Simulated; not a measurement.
# Li2Mg2BaSi2, BLYP: a self-consistent calculation at fixed positions

Program: an electronic-structure code (development build), plane waves with its own PAW datasets. The cell is a crystal's, with a point defect. It was generated, and needn't be a real material.

## Input

Lengths are in Å, energies in eV and positions fractional. Keys for the starting density, mixing and convergence are left out.

```yaml
crystal:
  lattice:
    - [2.329206, 4.150154, 0.020757]
    - [-2.170896, 4.058754, -0.087995]
    - [-2.017373, 1.24881, 9.022508]
  atoms:
    - { symbol: Li, position: [0.028391, 0.949322, 0.001903] }
    - { symbol: Mg, position: [0.787918, 0.362454, 0.582636] }
    - { symbol: Mg, position: [0.187119, 0.734871, 0.418275] }
    - { symbol: Ba, position: [0.45635, 0.137665, 0.262296] }
    - { symbol: Li, position: [0.661868, 0.76088, 0.708046] }
    - { symbol: Si, position: [0.756268, 0.495568, 0.275892] }
    - { symbol: Si, position: [0.264002, 0.513926, 0.72764] }
kpoints:
  mp_grid: { grid: [5, 5, 2], shift: [0.0, 0.5, 0.0] }
magnetization:
  spin_polarized: false
scf:
  occupations: { method: fermi_dirac, width: 0.0409 }
  lower_state_search: "off"
hamiltonian:
  pseudopotentials: { kind: paw }
  xc: blyp
basis:
  ecutwfc: 420
```

## Result

- Free energy: -11507.3016 eV per cell, -1643.9002 eV per atom (its zero depends on the PAW datasets)
- Energy extrapolated to zero smearing: -11507.2932 eV per cell
- Valence electrons: 44
- k-points at the start of the run: 26
- Spin: not polarised

Electrons near each atom are the smooth valence density's integral over a sphere (radii in Å: Li 1.40, Mg 1.40, Ba 1.40, Si 1.40). The spheres may overlap, only waves up to 11 Å⁻¹ are summed, and the values aren't ionic charges.

| Atom | Electrons |
|---|---|
| Li 1 | 2.25 |
| Mg 2 | 9.02 |
| Mg 3 | 9.10 |
| Ba 4 | 7.75 |
| Li 5 | 2.83 |
| Si 6 | 3.59 |
| Si 7 | 3.10 |

Long-wave Fourier components of the smooth valence density, as its integral over the cell times exp(-iG·r), in electrons:

| h k l | d, Å | Re | Im |
|---|---|---|---|
| 0 0 1 | 9.079 | -16.3 | -5.98 |
| 0 0 2 | 4.540 | -2.12 | -0.17 |
| 1 1 0 | 4.066 | 7.85 | -0.56 |
| 1 0 0 | 3.986 | 0.71 | 0.49 |
| 1 1 1 | 3.908 | -2.55 | 4.26 |
| 1 0 -1 | 3.812 | 4.98 | -3.88 |
| 0 1 1 | 3.811 | 8.10 | -6.44 |
| 0 1 0 | 3.777 | -4.51 | 1.08 |
| 1 1 -1 | 3.541 | -12.0 | 1.42 |
| 1 0 1 | 3.507 | -8.27 | 1.40 |
| 0 1 2 | 3.300 | -10.6 | 6.60 |
| 1 1 2 | 3.249 | 3.81 | -0.22 |
| 0 1 -1 | 3.234 | 5.30 | 3.15 |
| 1 0 -2 | 3.179 | -3.39 | -1.51 |

This state isn't known to be the ground state.
